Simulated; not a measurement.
# Cr2S2, a composed functional: a self-consistent calculation at fixed positions

Program: an electronic-structure code (development build), plane waves with its own PAW datasets. The cell is a known structure type with other elements put in, then strained and with its atoms displaced. It was generated, and needn't be a real material.

## Input

Lengths are in Å, energies in eV and positions fractional. Keys for the starting density, mixing and convergence are left out.

```yaml
crystal:
  lattice:
    - [1.741234, -3.010875, -0.000328]
    - [-1.738036, 1.006246, 7.123839]
    - [-1.719579, -2.998372, 0.001629]
  atoms:
    - { symbol: Cr, position: [0.739129, 0.516764, 0.129983] }
    - { symbol: Cr, position: [0.767898, 0.012877, 0.685984] }
    - { symbol: S, position: [0.842795, 0.807283, 0.109792] }
    - { symbol: S, position: [0.40276, 0.206667, 0.257286] }
kpoints:
  mp_grid: { grid: [6, 3, 6], shift: [0.0, 0.5, 0.0] }
magnetization:
  spin_polarized: false
scf:
  occupations: { method: methfessel_paxton, width: 0.0575 }
  lower_state_search: "off"
hamiltonian:
  pseudopotentials: { kind: paw }
  xc: { exchange: pbe, correlation: lda }
basis:
  ecutwfc: 420
```

## Result

- Free energy: -8642.1387 eV per cell, -2160.5347 eV per atom (its zero depends on the PAW datasets)
- Energy extrapolated to zero smearing: -8642.1387 eV per cell
- Valence electrons: 40
- k-points at the start of the run: 56
- Spin: not polarised

Electrons near each atom are the smooth valence density's integral over a sphere (radii in Å: Cr 1.40, S 1.32). The spheres may overlap, only waves up to 11 Å⁻¹ are summed, and the values aren't ionic charges.

| Atom | Electrons |
|---|---|
| Cr 1 | 13.34 |
| Cr 2 | 13.62 |
| S 3 | 5.62 |
| S 4 | 5.61 |

Long-wave Fourier components of the smooth valence density, as the integral over the cell of the density times exp(-iG·r), in electrons:

| h k l | d, Å | Re | Im |
|---|---|---|---|
| 0 1 0 | 7.123 | 3.24 | 0.18 |
| 0 2 0 | 3.562 | 14.8 | -3.39 |
| 1 -1 0 | 2.979 | 5.49 | -2.92 |
| 1 0 1 | 2.975 | -1.57 | 7.23 |
| 0 0 1 | 2.960 | 4.55 | -2.45 |
| 1 0 0 | 2.895 | -0.23 | 18.9 |
| 1 -1 1 | 2.892 | -14.9 | -13.3 |
| 0 1 1 | 2.880 | -8.66 | 16.7 |
| 1 -2 0 | 2.622 | -0.44 | 14.9 |
| 1 1 1 | 2.619 | -13.3 | -3.74 |
| 0 1 -1 | 2.608 | -9.15 | -10.5 |
| 1 1 0 | 2.459 | -1.02 | 2.35 |
| 1 -2 1 | 2.457 | -4.09 | 0.25 |
| 0 2 1 | 2.451 | 1.12 | 4.08 |

This state isn't known to be the ground state. Spin polarisation was switched off, and a magnetic state may lie much lower.
